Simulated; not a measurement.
# Ag3Fe3Se6, revPBE: a self-consistent calculation at fixed positions

Program: an electronic-structure code (development build), plane waves with its own PAW datasets. The cell is a known structure type with other elements put in, then strained and with its atoms displaced. It was generated, and needn't be a real material.

## Input

Lengths are in Å, energies in eV and positions fractional. Keys for the starting density, mixing and convergence are left out.

```yaml
crystal:
  lattice:
    - [3.564936, 6.162695, -0.02614]
    - [-3.558366, 6.158902, 0.008025]
    - [-0.025579, -0.00783, 5.297734]
  atoms:
    - { symbol: Ag, position: [0.991213, 0.007787, 0.003654] }
    - { symbol: Fe, position: [0.506658, 0.497373, 0.509624] }
    - { symbol: Fe, position: [0.992293, 0.504085, 0.496438] }
    - { symbol: Fe, position: [0.503163, 0.991514, 0.504376] }
    - { symbol: Se, position: [0.164765, 0.668293, 0.726444] }
    - { symbol: Se, position: [0.161828, 0.157732, 0.733252] }
    - { symbol: Se, position: [0.66154, 0.178904, 0.742669] }
    - { symbol: Se, position: [0.840056, 0.318955, 0.247791] }
    - { symbol: Se, position: [0.319712, 0.838589, 0.254871] }
    - { symbol: Se, position: [0.834479, 0.837525, 0.244054] }
    - { symbol: Ag, position: [0.338843, 0.341608, 0.248559] }
    - { symbol: Ag, position: [0.674706, 0.67383, 0.757871] }
kpoints:
  mp_grid: { grid: [3, 3, 4], shift: [0.5, 0.0, 0.0] }
magnetization:
  spin_polarized: false
scf:
  occupations: { method: fermi_dirac }
  lower_state_search: "off"
hamiltonian:
  pseudopotentials: { kind: paw }
  xc: revpbe
basis:
  ecutwfc: 420
```

## Result

- Free energy: -69075.1729 eV per cell, -5756.2644 eV per atom (its zero depends on the PAW datasets)
- Energy extrapolated to zero smearing: -69074.8843 eV per cell
- Valence electrons: 201
- k-points at the start of the run: 19
- Spin: not polarised

Electrons near each atom are the smooth valence density's integral over a sphere (radii in Å: Ag 1.40, Fe 1.40, Se 1.40). The spheres may overlap, only waves up to 11 Å⁻¹ are summed, and the values aren't ionic charges.

| Atom | Electrons |
|---|---|
| Ag 1 | 18.62 |
| Fe 2 | 15.85 |
| Fe 3 | 15.79 |
| Fe 4 | 15.77 |
| Se 5 | 15.01 |
| Se 6 | 15.03 |
| Se 7 | 15.08 |
| Se 8 | 15.10 |
| Se 9 | 15.04 |
| Se 10 | 15.07 |
| Ag 11 | 18.03 |
| Ag 12 | 18.10 |

Long-wave Fourier components of the smooth valence density, as its integral over the cell times exp(-iG·r), in electrons:

| h k l | d, Å | Re | Im |
|---|---|---|---|
| 1 0 0 | 6.170 | 1.73 | 2.41 |
| 0 1 0 | 6.164 | 1.28 | -0.14 |
| 1 1 0 | 6.161 | 2.91 | 0.56 |
| 0 0 1 | 5.298 | -29.0 | 0.30 |
| 1 0 -1 | 4.039 | 31.7 | 5.24 |
| 0 1 1 | 4.031 | 22.7 | -2.07 |
| 1 1 -1 | 4.023 | 20.9 | 2.37 |
| 1 1 1 | 4.011 | 31.8 | -1.67 |
| 0 1 -1 | 4.004 | 31.9 | -0.07 |
| 1 0 1 | 4.000 | 21.5 | 0.91 |
| 1 -1 0 | 3.562 | 5.89 | -0.60 |
| 2 1 0 | 3.560 | 5.63 | -4.94 |
| 1 2 0 | 3.557 | 5.58 | -9.28 |
| 2 0 0 | 3.085 | 2.10 | 0.91 |

This state isn't known to be the ground state.
